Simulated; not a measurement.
# Se15TeSm12, a composed functional: a self-consistent calculation at fixed positions

Program: an electronic-structure code (development build), plane waves with its own PAW datasets. The cell is a crystal's, with a point defect. It was generated, and needn't be a real material.

## Input

Lengths are in Å, energies in eV and positions fractional. Keys for the starting density, mixing and convergence are left out.

```yaml
crystal:
  lattice:
    - [0.00098, 8.916707, 8.916695]
    - [4.46209, -4.45957, 4.460054]
    - [4.464826, 4.461428, -4.460932]
  atoms:
    - { symbol: Se, position: [0.092042, 0.121316, 0.05369] }
    - { symbol: Se, position: [0.586525, 0.594462, 0.585458] }
    - { symbol: Se, position: [0.413883, 0.11375, 0.584686] }
    - { symbol: Se, position: [0.906444, 0.573212, 0.088208] }
    - { symbol: Se, position: [0.249091, 0.778282, 0.047429] }
    - { symbol: Se, position: [0.750736, 0.279623, 0.582852] }
    - { symbol: Te, position: [0.988089, 0.78864, 0.4736] }
    - { symbol: Se, position: [0.506444, 0.356408, 0.018687] }
    - { symbol: Se, position: [0.166109, 0.336955, 0.833693] }
    - { symbol: Se, position: [0.654389, 0.831322, 0.292814] }
    - { symbol: Se, position: [0.31722, 0.294453, 0.292039] }
    - { symbol: Se, position: [0.830883, 0.841089, 0.838724] }
    - { symbol: Se, position: [0.985157, 0.360267, 0.532444] }
    - { symbol: Se, position: [0.486679, 0.811636, 0.982947] }
    - { symbol: Se, position: [0.25742, 0.7635, 0.548646] }
    - { symbol: Se, position: [0.762522, 0.228541, 0.102431] }
    - { symbol: Sm, position: [0.141655, 0.507245, 0.257478] }
    - { symbol: Sm, position: [0.619413, 0.99528, 0.770402] }
    - { symbol: Sm, position: [0.191968, 0.074024, 0.469027] }
    - { symbol: Sm, position: [0.681127, 0.574059, 0.906326] }
    - { symbol: Sm, position: [0.390317, 0.486496, 0.731715] }
    - { symbol: Sm, position: [0.877211, 0.008298, 0.248064] }
    - { symbol: Sm, position: [0.04165, 0.708628, 0.778997] }
    - { symbol: Sm, position: [0.569609, 0.216459, 0.293149] }
    - { symbol: Sm, position: [0.323031, 0.089453, 0.960862] }
    - { symbol: Sm, position: [0.778612, 0.55187, 0.451711] }
    - { symbol: Sm, position: [0.42513, 0.649747, 0.293093] }
    - { symbol: Sm, position: [0.926644, 0.216346, 0.822112] }
kpoints:
  mp_grid: { grid: [2, 3, 3], shift: [0.0, 0.0, 0.0] }
magnetization:
  spin_polarized: false
scf:
  occupations: { method: fermi_dirac }
  lower_state_search: "off"
hamiltonian:
  pseudopotentials: { kind: paw }
  xc:
    exchange: { pbe: { weight: 1.0, kappa: 0.97, mu: 0.1238 } }
    correlation: pbesol
basis:
  ecutwfc: 420
```

## Result

- Free energy: -186031.1670 eV per cell, -6643.9703 eV per atom (its zero depends on the PAW datasets)
- Energy extrapolated to zero smearing: -186026.3144 eV per cell
- Valence electrons: 448
- k-points at the start of the run: 10
- Spin: not polarised

Electrons near each atom are the smooth valence density's integral over a sphere (radii in Å: Se 1.40, Te 1.40, Sm 1.40). The spheres may overlap, only waves up to 11 Å⁻¹ are summed, and the values aren't ionic charges.

| Atom | Electrons |
|---|---|
| Se 1 | 15.03 |
| Se 2 | 15.26 |
| Se 3 | 15.09 |
| Se 4 | 15.03 |
| Se 5 | 14.97 |
| Se 6 | 15.17 |
| Te 7 | 14.34 |
| Se 8 | 15.18 |
| Se 9 | 15.01 |
| Se 10 | 14.99 |
| Se 11 | 15.25 |
| Se 12 | 15.12 |
| Se 13 | 15.07 |
| Se 14 | 15.10 |
| Se 15 | 15.13 |
| Se 16 | 15.15 |
| Sm 17 | 13.71 |
| Sm 18 | 13.64 |
| Sm 19 | 13.66 |
| Sm 20 | 13.71 |
| Sm 21 | 13.70 |
| Sm 22 | 13.68 |
| Sm 23 | 13.75 |
| Sm 24 | 13.70 |
| Sm 25 | 13.80 |
| Sm 26 | 13.85 |
| Sm 27 | 13.70 |
| Sm 28 | 13.69 |

Long-wave Fourier components of the smooth valence density, as the integral over the cell of the density times exp(-iG·r), in electrons:

| h k l | d, Å | Re | Im |
|---|---|---|---|
| 1 0 0 | 12.610 | -6.38 | 3.64 |
| 0 0 1 | 7.289 | 7.41 | 1.72 |
| 0 1 0 | 7.286 | -14.1 | -8.22 |
| 1 0 1 | 6.311 | -8.74 | 4.33 |
| 1 0 -1 | 6.310 | -0.32 | -6.42 |
| 1 1 0 | 6.309 | -4.29 | -10.7 |
| 1 -1 0 | 6.308 | 7.50 | -6.18 |
| 0 1 -1 | 6.308 | 18.3 | -2.52 |
| 2 0 0 | 6.305 | -7.88 | 7.57 |
| 1 -1 1 | 5.642 | 11.1 | 18.4 |
| 1 1 -1 | 5.642 | -15.1 | 5.46 |
| 2 0 1 | 4.769 | 5.92 | 15.3 |
| 2 0 -1 | 4.768 | 3.15 | -8.90 |
| 2 1 0 | 4.768 | -7.18 | 11.1 |

This state isn't known to be the ground state. Spin polarisation was switched off, and a magnetic state may lie much lower.
